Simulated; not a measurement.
# Y4V4O16, r2SCAN: a self-consistent calculation at fixed positions

Program: an electronic-structure code (development build), plane waves with its own PAW datasets. The cell is a slab in vacuum. It was generated, and needn't be a real material.

## Input

Lengths are in Å, energies in eV and positions fractional. Keys for the starting density, mixing and convergence are left out.

```yaml
crystal:
  lattice:
    - [6.030318, 0.0, 0.0]
    - [-1.607858, -5.737576, 0.0]
    - [0.0, 0.0, 25.36694245]
  atoms:
    - { symbol: "Y", position: [0.362095, 0.633419, 0.47740675] }
    - { symbol: "Y", position: [0.937359, 0.076111, 0.66491823] }
    - { symbol: "Y", position: [0.198905, 0.803265, 0.33508177] }
    - { symbol: "Y", position: [0.759718, 0.241666, 0.52398892] }
    - { symbol: V, position: [0.978628, 0.02053, 0.4292823] }
    - { symbol: V, position: [0.534156, 0.456243, 0.61894651] }
    - { symbol: V, position: [0.584835, 0.418234, 0.38156372] }
    - { symbol: V, position: [0.145276, 0.848217, 0.57178702] }
    - { symbol: O, position: [0.153213, 0.846522, 0.43133149] }
    - { symbol: O, position: [0.718091, 0.271548, 0.62130216] }
    - { symbol: O, position: [0.478634, 0.165107, 0.34929439] }
    - { symbol: O, position: [0.050237, 0.593214, 0.53683652] }
    - { symbol: O, position: [0.948329, 0.052493, 0.36312185] }
    - { symbol: O, position: [0.519467, 0.490074, 0.55200001] }
    - { symbol: O, position: [0.853267, 0.526489, 0.35001583] }
    - { symbol: O, position: [0.407217, 0.970106, 0.5376118] }
    - { symbol: O, position: [0.400466, 0.593586, 0.38017716] }
    - { symbol: O, position: [0.974186, 0.031957, 0.56803735] }
    - { symbol: O, position: [0.718266, 0.915008, 0.46322146] }
    - { symbol: O, position: [0.276425, 0.358537, 0.65060539] }
    - { symbol: O, position: [0.61704, 0.386433, 0.45025128] }
    - { symbol: O, position: [0.180569, 0.820417, 0.63814377] }
    - { symbol: O, position: [0.080106, 0.277486, 0.46305415] }
    - { symbol: O, position: [0.651633, 0.720292, 0.65184699] }
kpoints:
  mp_grid: { grid: [3, 3, 1], shift: [0.5, 0.0, 0.0] }
magnetization:
  spin_polarized: false
scf:
  occupations: { method: fermi_dirac }
  lower_state_search: "off"
hamiltonian:
  pseudopotentials: { kind: paw }
  xc: r2scan
efield:
  axis: 3
  dipole_correction: true
basis:
  ecutwfc: 500
```

## Result

- Free energy: -36234.3574 eV per cell, -1509.7649 eV per atom (its zero depends on the PAW datasets)
- Energy extrapolated to zero smearing: -36234.3574 eV per cell
- Valence electrons: 192
- k-points at the start of the run: 5
- Spin: not polarised

Electrons near each atom are the smooth valence density's integral over a sphere (radii in Å: Y 1.40, V 1.40, O 0.95). The spheres may overlap, only waves up to 11 Å⁻¹ are summed, and the values aren't ionic charges.

| Atom | Electrons |
|---|---|
| Y 1 | 8.76 |
| Y 2 | 8.70 |
| Y 3 | 8.69 |
| Y 4 | 8.79 |
| V 5 | 14.85 |
| V 6 | 14.45 |
| V 7 | 14.46 |
| V 8 | 14.63 |
| O 9 | 5.80 |
| O 10 | 5.74 |
| O 11 | 5.73 |
| O 12 | 5.77 |
| O 13 | 5.68 |
| O 14 | 5.75 |
| O 15 | 5.67 |
| O 16 | 5.72 |
| O 17 | 5.77 |
| O 18 | 5.77 |
| O 19 | 5.74 |
| O 20 | 5.72 |
| O 21 | 5.71 |
| O 22 | 5.67 |
| O 23 | 5.77 |
| O 24 | 5.67 |

Long-wave Fourier components of the smooth valence density, as its integral over the cell times exp(-iG·r), in electrons:

| h k l | d, Å | Re | Im |
|---|---|---|---|
| 0 0 1 | 25.367 | -151 | 0.40 |
| 0 0 2 | 12.684 | 57.7 | -0.38 |
| 0 0 3 | 8.456 | 23.5 | -0.04 |
| 0 0 4 | 6.342 | -48.0 | 0.40 |
| 1 0 0 | 5.807 | 1.81 | -1.48 |
| 0 1 0 | 5.738 | 0.50 | -0.01 |
| 1 0 1 | 5.660 | -2.93 | 1.58 |
| 1 0 -1 | 5.660 | -0.52 | 0.68 |
| 0 1 1 | 5.596 | 1.02 | 0.68 |
| 0 1 -1 | 5.596 | -2.66 | -0.80 |
| 1 0 2 | 5.280 | 1.45 | -0.15 |
| 1 0 -2 | 5.280 | 3.74 | -1.45 |
| 0 1 2 | 5.228 | 2.70 | 0.80 |
| 0 1 -2 | 5.228 | 2.45 | 0.56 |

This state isn't known to be the ground state.
